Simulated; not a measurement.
# Cd2Yb4S8, a composed functional: a self-consistent calculation at fixed positions

Program: an electronic-structure code (development build), plane waves with its own PAW datasets. The cell is disordered. It was generated, and needn't be a real material.

## Input

Lengths are in Å, energies in eV and positions fractional. Keys for the starting density, mixing and convergence are left out.

```yaml
crystal:
  lattice:
    - [6.914473, -0.244968, 0.696214]
    - [-0.982083, 8.0462, -0.480592]
    - [-0.132696, 1.639136, 6.654666]
  atoms:
    - { symbol: Cd, position: [0.589055, 0.911299, 0.801614] }
    - { symbol: Cd, position: [0.772745, 0.486412, 0.132378] }
    - { symbol: Yb, position: [0.105134, 0.834171, 0.705003] }
    - { symbol: Yb, position: [0.899618, 0.879201, 0.225256] }
    - { symbol: Yb, position: [0.496623, 0.0959, 0.341063] }
    - { symbol: Yb, position: [0.598059, 0.554634, 0.615403] }
    - { symbol: S, position: [0.145707, 0.243761, 0.163403] }
    - { symbol: S, position: [0.098885, 0.469171, 0.455475] }
    - { symbol: S, position: [0.004752, 0.157914, 0.841883] }
    - { symbol: S, position: [0.363928, 0.184584, 0.741787] }
    - { symbol: S, position: [0.912841, 0.15654, 0.486439] }
    - { symbol: S, position: [0.300288, 0.675439, 0.072422] }
    - { symbol: S, position: [0.177822, 0.464149, 0.838724] }
    - { symbol: S, position: [0.674721, 0.23607, 0.905546] }
kpoints:
  mp_grid: { grid: [3, 3, 3], shift: [0.0, 0.5, 0.5] }
magnetization:
  spin_polarized: false
scf:
  occupations: { method: fermi_dirac }
  lower_state_search: "off"
hamiltonian:
  pseudopotentials: { kind: paw }
  xc: { exchange: slater, correlation: lyp }
basis:
  ecutwfc: 420
```

## Result

- Free energy: -76826.0794 eV per cell, -5487.5771 eV per atom (its zero depends on the PAW datasets)
- Energy extrapolated to zero smearing: -76825.8186 eV per cell
- Valence electrons: 184
- k-points at the start of the run: 14
- Spin: not polarised

Electrons near each atom are the smooth valence density's integral over a sphere (radii in Å: Cd 1.40, Yb 1.40, S 1.32). The spheres may overlap, only waves up to 11 Å⁻¹ are summed, and the values aren't ionic charges.

| Atom | Electrons |
|---|---|
| Cd 1 | 18.64 |
| Cd 2 | 18.62 |
| Yb 3 | 21.91 |
| Yb 4 | 21.92 |
| Yb 5 | 21.91 |
| Yb 6 | 21.87 |
| S 7 | 5.05 |
| S 8 | 4.92 |
| S 9 | 5.11 |
| S 10 | 5.13 |
| S 11 | 5.06 |
| S 12 | 4.96 |
| S 13 | 5.03 |
| S 14 | 5.14 |

Long-wave Fourier components of the smooth valence density, as its integral over the cell times exp(-iG·r), in electrons:

| h k l | d, Å | Re | Im |
|---|---|---|---|
| 0 1 0 | 7.859 | 17.8 | 16.0 |
| 1 0 0 | 6.827 | -6.00 | 26.1 |
| 0 0 1 | 6.705 | -5.97 | 7.35 |
| 0 1 1 | 5.680 | -22.4 | -2.92 |
| 1 -1 0 | 5.676 | 6.21 | -26.0 |
| 1 0 1 | 5.048 | 32.1 | -5.19 |
| 1 1 0 | 4.754 | -0.79 | 6.25 |
| 0 1 -1 | 4.669 | 16.0 | 3.16 |
| 1 0 -1 | 4.558 | -5.22 | 18.3 |
| 1 -1 -1 | 4.459 | 5.44 | 8.70 |
| 1 1 1 | 4.280 | 10.5 | 16.2 |
| 1 -1 1 | 4.215 | -19.8 | 8.62 |
| 0 2 0 | 3.929 | 27.1 | 11.9 |
| 0 2 1 | 3.724 | -18.9 | 10.2 |

This state isn't known to be the ground state.
